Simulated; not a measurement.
# Li8P8, PBE: a self-consistent calculation at fixed positions

Program: an electronic-structure code (development build), plane waves with its own PAW datasets. The cell is strained, with displaced atoms. It was generated, and needn't be a real material.

## Input

Lengths are in Å, energies in eV and positions fractional. Keys for the starting density, mixing and convergence are left out.

```yaml
crystal:
  lattice:
    - [5.506336, 0.042725, 0.010573]
    - [0.037811, 4.801612, 0.039116]
    - [0.750924, 0.077289, 8.785137]
  atoms:
    - { symbol: Li, position: [0.88572, 0.374646, 0.330405] }
    - { symbol: Li, position: [0.613389, 0.869337, 0.162844] }
    - { symbol: Li, position: [0.120498, 0.616732, 0.669814] }
    - { symbol: Li, position: [0.375078, 0.109339, 0.831122] }
    - { symbol: Li, position: [0.21068, 0.643678, 0.022161] }
    - { symbol: Li, position: [0.304381, 0.146307, 0.477532] }
    - { symbol: Li, position: [0.791939, 0.337273, 0.984454] }
    - { symbol: Li, position: [0.701205, 0.84409, 0.535266] }
    - { symbol: P, position: [0.042081, 0.899708, 0.295689] }
    - { symbol: P, position: [0.477757, 0.40686, 0.206122] }
    - { symbol: P, position: [0.97659, 0.087046, 0.692173] }
    - { symbol: P, position: [0.549519, 0.605508, 0.804022] }
    - { symbol: P, position: [0.18504, 0.156634, 0.110331] }
    - { symbol: P, position: [0.29476, 0.650245, 0.391515] }
    - { symbol: P, position: [0.807363, 0.835631, 0.883535] }
    - { symbol: P, position: [0.686483, 0.331863, 0.614047] }
kpoints:
  mp_grid: { grid: [4, 4, 2], shift: [0.5, 0.0, 0.0] }
magnetization:
  spin_polarized: false
scf:
  occupations: { method: fermi_dirac }
  lower_state_search: "off"
hamiltonian:
  pseudopotentials: { kind: paw }
  xc: pbe
basis:
  ecutwfc: 420
```

## Result

- Free energy: -7690.6317 eV per cell, -480.6645 eV per atom (its zero depends on the PAW datasets)
- Energy extrapolated to zero smearing: -7690.6309 eV per cell
- Valence electrons: 64
- k-points at the start of the run: 16
- Spin: not polarised

Electrons near each atom are the smooth valence density's integral over a sphere (radii in Å: Li 1.40, P 1.39). The spheres may overlap, only waves up to 11 Å⁻¹ are summed, and the values aren't ionic charges.

| Atom | Electrons |
|---|---|
| Li 1 | 2.86 |
| Li 2 | 2.85 |
| Li 3 | 2.87 |
| Li 4 | 2.83 |
| Li 5 | 2.91 |
| Li 6 | 2.93 |
| Li 7 | 2.91 |
| Li 8 | 2.92 |
| P 9 | 5.03 |
| P 10 | 4.80 |
| P 11 | 4.90 |
| P 12 | 5.04 |
| P 13 | 4.81 |
| P 14 | 4.95 |
| P 15 | 5.02 |
| P 16 | 4.85 |

Long-wave Fourier components of the smooth valence density, as its integral over the cell times exp(-iG·r), in electrons:

| h k l | d, Å | Re | Im |
|---|---|---|---|
| 0 0 1 | 8.783 | -0.06 | 0.21 |
| 1 0 0 | 5.485 | 0.07 | -0.06 |
| 1 0 1 | 4.845 | -8.02 | 0.24 |
| 0 1 0 | 4.801 | 0.16 | 0.42 |
| 1 0 -1 | 4.481 | 4.97 | 0.64 |
| 0 0 2 | 4.391 | -4.01 | -0.66 |
| 0 1 1 | 4.242 | -0.67 | 1.00 |
| 0 1 -1 | 4.184 | 0.42 | -0.34 |
| 1 1 0 | 3.638 | 4.22 | -0.45 |
| 1 -1 0 | 3.587 | 3.98 | -0.23 |
| 1 0 2 | 3.583 | 0.24 | -0.37 |
| 1 1 1 | 3.447 | -1.70 | -1.55 |
| 1 -1 1 | 3.374 | 1.70 | 0.70 |
| 1 0 -2 | 3.291 | -0.76 | -0.15 |

This state isn't known to be the ground state.
